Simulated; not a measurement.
# Cd2F4Sn2Co4Nb2, PBE: a self-consistent calculation at fixed positions

Program: an electronic-structure code (development build), plane waves with its own PAW datasets. The cell is a stack of two films. It was generated, and needn't be a real material.

## Input

Lengths are in Å, energies in eV and positions fractional. Keys for the starting density, mixing and convergence are left out.

```yaml
crystal:
  lattice:
    - [4.250668, 0.063129, -0.049671]
    - [2.180006, 3.641675, -0.029081]
    - [-0.171367, -0.016913, 14.617393]
  atoms:
    - { symbol: Cd, position: [0.097308, 0.059053, 0.101271] }
    - { symbol: Cd, position: [0.437112, 0.403269, 0.292254] }
    - { symbol: F, position: [0.452033, 0.391348, 0.145264] }
    - { symbol: F, position: [0.75193, 0.744522, 0.346249] }
    - { symbol: F, position: [0.773309, 0.717571, 0.048006] }
    - { symbol: F, position: [0.108359, 0.065177, 0.246364] }
    - { symbol: Sn, position: [0.660966, 0.188143, 0.604486] }
    - { symbol: Sn, position: [0.960451, 0.560302, 0.885259] }
    - { symbol: Co, position: [0.298615, 0.888754, 0.533154] }
    - { symbol: Co, position: [0.631798, 0.207739, 0.813356] }
    - { symbol: Co, position: [0.957211, 0.527504, 0.674573] }
    - { symbol: Co, position: [0.280495, 0.885377, 0.956575] }
    - { symbol: Nb, position: [0.956085, 0.542028, 0.463668] }
    - { symbol: Nb, position: [0.300196, 0.865245, 0.743664] }
kpoints:
  mp_grid: { grid: [5, 5, 2], shift: [0.5, 0.5, 0.0] }
magnetization:
  spin_polarized: false
scf:
  occupations: { method: fermi_dirac }
  lower_state_search: "off"
hamiltonian:
  pseudopotentials: { kind: paw }
  xc: pbe
basis:
  ecutwfc: 420
```

## Result

- Free energy: -61397.3776 eV per cell, -4385.5270 eV per atom (its zero depends on the PAW datasets)
- Energy extrapolated to zero smearing: -61397.1957 eV per cell
- Valence electrons: 190
- k-points at the start of the run: 26
- Spin: not polarised

Electrons near each atom are the smooth valence density's integral over a sphere (radii in Å: Cd 1.40, F 0.96, Sn 1.40, Co 1.39, Nb 1.40). The spheres may overlap, only waves up to 11 Å⁻¹ are summed, and the values aren't ionic charges.

| Atom | Electrons |
|---|---|
| Cd 1 | 18.73 |
| Cd 2 | 18.54 |
| F 3 | 6.68 |
| F 4 | 6.74 |
| F 5 | 6.63 |
| F 6 | 6.68 |
| Sn 7 | 12.50 |
| Sn 8 | 12.42 |
| Co 9 | 16.80 |
| Co 10 | 16.76 |
| Co 11 | 16.83 |
| Co 12 | 16.62 |
| Nb 13 | 11.36 |
| Nb 14 | 11.33 |

Long-wave Fourier components of the smooth valence density, as its integral over the cell times exp(-iG·r), in electrons:

| h k l | d, Å | Re | Im |
|---|---|---|---|
| 0 0 1 | 14.614 | 3.00 | 14.6 |
| 0 0 2 | 7.307 | -4.21 | -8.02 |
| 0 0 3 | 4.872 | 0.79 | 8.47 |
| 1 1 0 | 3.710 | 8.82 | -13.2 |
| 0 0 4 | 3.654 | -0.10 | -20.9 |
| 1 1 -1 | 3.615 | 10.2 | 1.56 |
| 1 0 0 | 3.614 | 4.87 | -16.2 |
| 0 1 0 | 3.609 | 4.56 | 1.42 |
| 1 1 1 | 3.578 | 12.1 | -20.0 |
| 1 0 -1 | 3.524 | 19.8 | -14.4 |
| 0 1 -1 | 3.505 | 22.4 | -3.22 |
| 0 1 1 | 3.502 | 8.86 | 0.55 |
| 1 0 1 | 3.493 | -7.47 | -2.38 |
| 1 1 -2 | 3.337 | 8.32 | -21.0 |

This state isn't known to be the ground state.
